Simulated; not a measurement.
# B3BiO5, PBE: a self-consistent calculation at fixed positions

Program: an electronic-structure code (development build), plane waves with its own PAW datasets. The cell is a crystal's, with a point defect. It was generated, and needn't be a real material.

## Input

Lengths are in Å, energies in eV and positions fractional. Keys for the starting density, mixing and convergence are left out.

```yaml
crystal:
  lattice:
    - [3.581667, 2.520155, 0.007027]
    - [3.583619, -2.522937, 0.028267]
    - [1.73337, 0.025978, -6.27967]
  atoms:
    - { symbol: B, position: [0.654148, 0.280674, 0.50312] }
    - { symbol: B, position: [0.311088, 0.167497, 0.284834] }
    - { symbol: B, position: [0.826376, 0.705564, 0.695053] }
    - { symbol: Bi, position: [0.973252, 0.020031, 0.00352] }
    - { symbol: O, position: [0.383266, 0.289446, 0.462329] }
    - { symbol: O, position: [0.69032, 0.584029, 0.568504] }
    - { symbol: O, position: [0.501943, 0.085502, 0.118288] }
    - { symbol: O, position: [0.924278, 0.513208, 0.884163] }
    - { symbol: O, position: [0.805361, 0.004885, 0.672018] }
kpoints:
  mp_grid: { grid: [5, 5, 3], shift: [0.0, 0.0, 0.0] }
magnetization:
  spin_polarized: false
scf:
  occupations: { method: fermi_dirac }
  lower_state_search: "off"
hamiltonian:
  pseudopotentials: { kind: paw }
  xc: pbe
basis:
  ecutwfc: 420
```

## Result

- Free energy: -15702.1784 eV per cell, -1744.6865 eV per atom (its zero depends on the PAW datasets)
- Energy extrapolated to zero smearing: -15702.1784 eV per cell
- Valence electrons: 54
- k-points at the start of the run: 38
- Spin: not polarised

Electrons near each atom are the smooth valence density's integral over a sphere (radii in Å: B 1.15, Bi 1.40, O 0.95). The spheres may overlap, only waves up to 11 Å⁻¹ are summed, and the values aren't ionic charges.

| Atom | Electrons |
|---|---|
| B 1 | 4.74 |
| B 2 | 4.38 |
| B 3 | 5.69 |
| Bi 4 | 12.89 |
| O 5 | 6.04 |
| O 6 | 5.92 |
| O 7 | 6.03 |
| O 8 | 5.87 |
| O 9 | 6.07 |

Long-wave Fourier components of the smooth valence density, as its integral over the cell times exp(-iG·r), in electrons:

| h k l | d, Å | Re | Im |
|---|---|---|---|
| 0 0 1 | 6.288 | 3.85 | 5.59 |
| 0 1 0 | 4.081 | 8.78 | -7.57 |
| 1 0 0 | 4.069 | 4.81 | 11.6 |
| 1 0 1 | 3.698 | 3.10 | 7.44 |
| 0 1 1 | 3.679 | 4.86 | -3.75 |
| 1 1 0 | 3.458 | -2.43 | 5.42 |
| 1 1 1 | 3.433 | 5.37 | -0.17 |
| 0 1 -1 | 3.214 | 16.8 | 5.32 |
| 1 0 -1 | 3.191 | 22.7 | -9.28 |
| 0 0 2 | 3.144 | 12.7 | -5.84 |
| 1 1 -1 | 2.743 | 1.68 | -2.63 |
| 1 0 2 | 2.707 | 8.39 | 5.94 |
| 1 1 2 | 2.705 | 7.99 | -2.88 |
| 0 1 2 | 2.689 | 2.38 | -12.7 |

This state isn't known to be the ground state.
